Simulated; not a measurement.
# C6NPH8, r2SCAN: a self-consistent calculation at fixed positions

Program: an electronic-structure code (development build), plane waves with its own PAW datasets. The system is an isolated atom, molecule or cluster in a periodic box.

## Input

Lengths are in Å, energies in eV and positions fractional. Keys for the starting density, mixing and convergence are left out.

```yaml
crystal:
  lattice:
    - [16.918927, 0.0, 0.0]
    - [0.0, 15.872258, 0.0]
    - [0.0, 0.0, 16.271301]
  atoms:
    - { symbol: C, position: [0.540595028, 0.513491127, 0.467946687] }
    - { symbol: C, position: [0.578394084, 0.56625042, 0.510890473] }
    - { symbol: "N", position: [0.542971975, 0.613446829, 0.581274689] }
    - { symbol: C, position: [0.464935882, 0.595501478, 0.585981424] }
    - { symbol: C, position: [0.408188431, 0.536162741, 0.536236131] }
    - { symbol: C, position: [0.467697564, 0.5034619, 0.48037073] }
    - { symbol: C, position: [0.412425415, 0.43511158, 0.418065601] }
    - { symbol: P, position: [0.597625921, 0.452899181, 0.393525191] }
    - { symbol: H, position: [0.64329853, 0.584156373, 0.502591296] }
    - { symbol: H, position: [0.431435398, 0.629036912, 0.638134538] }
    - { symbol: H, position: [0.357631811, 0.531652127, 0.546717616] }
    - { symbol: H, position: [0.441817019, 0.370963088, 0.434474829] }
    - { symbol: H, position: [0.41800723, 0.450061679, 0.361865462] }
    - { symbol: H, position: [0.348013896, 0.432628671, 0.4512108] }
    - { symbol: H, position: [0.63878334, 0.391163967, 0.436281852] }
    - { symbol: H, position: [0.651986104, 0.505402428, 0.382135381] }
kpoints:
  mp_grid: { grid: [1, 1, 1], shift: [0.0, 0.0, 0.0] }
magnetization:
  spin_polarized: false
scf:
  occupations: { method: fermi_dirac }
  lower_state_search: "off"
hamiltonian:
  pseudopotentials: { kind: paw }
  xc: r2scan
basis:
  ecutwfc: 500
```

## Result

- Free energy: -2775.0818 eV per cell, -173.4426 eV per atom (its zero depends on the PAW datasets)
- Energy extrapolated to zero smearing: -2775.0818 eV per cell
- Valence electrons: 42
- k-points at the start of the run: 1
- Spin: not polarised

Electrons near each atom are the smooth valence density's integral over a sphere (radii in Å: C 1.06, N 1.02, P 1.39, H 0.66). The spheres may overlap, only waves up to 11 Å⁻¹ are summed, and the values aren't ionic charges.

| Atom | Electrons |
|---|---|
| C 1 | 5.21 |
| C 2 | 4.72 |
| N 3 | 5.21 |
| C 4 | 4.46 |
| C 5 | 4.56 |
| C 6 | 4.66 |
| C 7 | 4.37 |
| P 8 | 5.38 |
| H 9 | 0.82 |
| H 10 | 0.82 |
| H 11 | 1.18 |
| H 12 | 0.80 |
| H 13 | 1.07 |
| H 14 | 0.75 |
| H 15 | 0.77 |
| H 16 | 0.89 |

Long-wave Fourier components of the smooth valence density, as its integral over the cell times exp(-iG·r), in electrons:

| h k l | d, Å | Re | Im |
|---|---|---|---|
| 1 0 0 | 16.919 | -36.1 | 0.67 |
| 0 0 1 | 16.271 | -36.9 | -2.01 |
| 0 1 0 | 15.872 | -37.1 | 4.80 |
| 1 0 1 | 11.728 | 33.2 | 0.53 |
| 1 0 -1 | 11.728 | 30.3 | -1.32 |
| 1 1 0 | 11.576 | 30.8 | -5.30 |
| 1 -1 0 | 11.576 | 32.8 | 4.41 |
| 0 1 1 | 11.362 | 26.7 | -1.87 |
| 0 1 -1 | 11.362 | 38.8 | -7.06 |
| 1 1 1 | 9.432 | -23.1 | 3.19 |
| 1 1 -1 | 9.432 | -30.9 | 6.03 |
| 1 -1 1 | 9.432 | -35.8 | -6.01 |
| 1 -1 -1 | 9.432 | -22.4 | -2.55 |
| 2 0 0 | 8.460 | 21.6 | -0.59 |

This state isn't known to be the ground state.
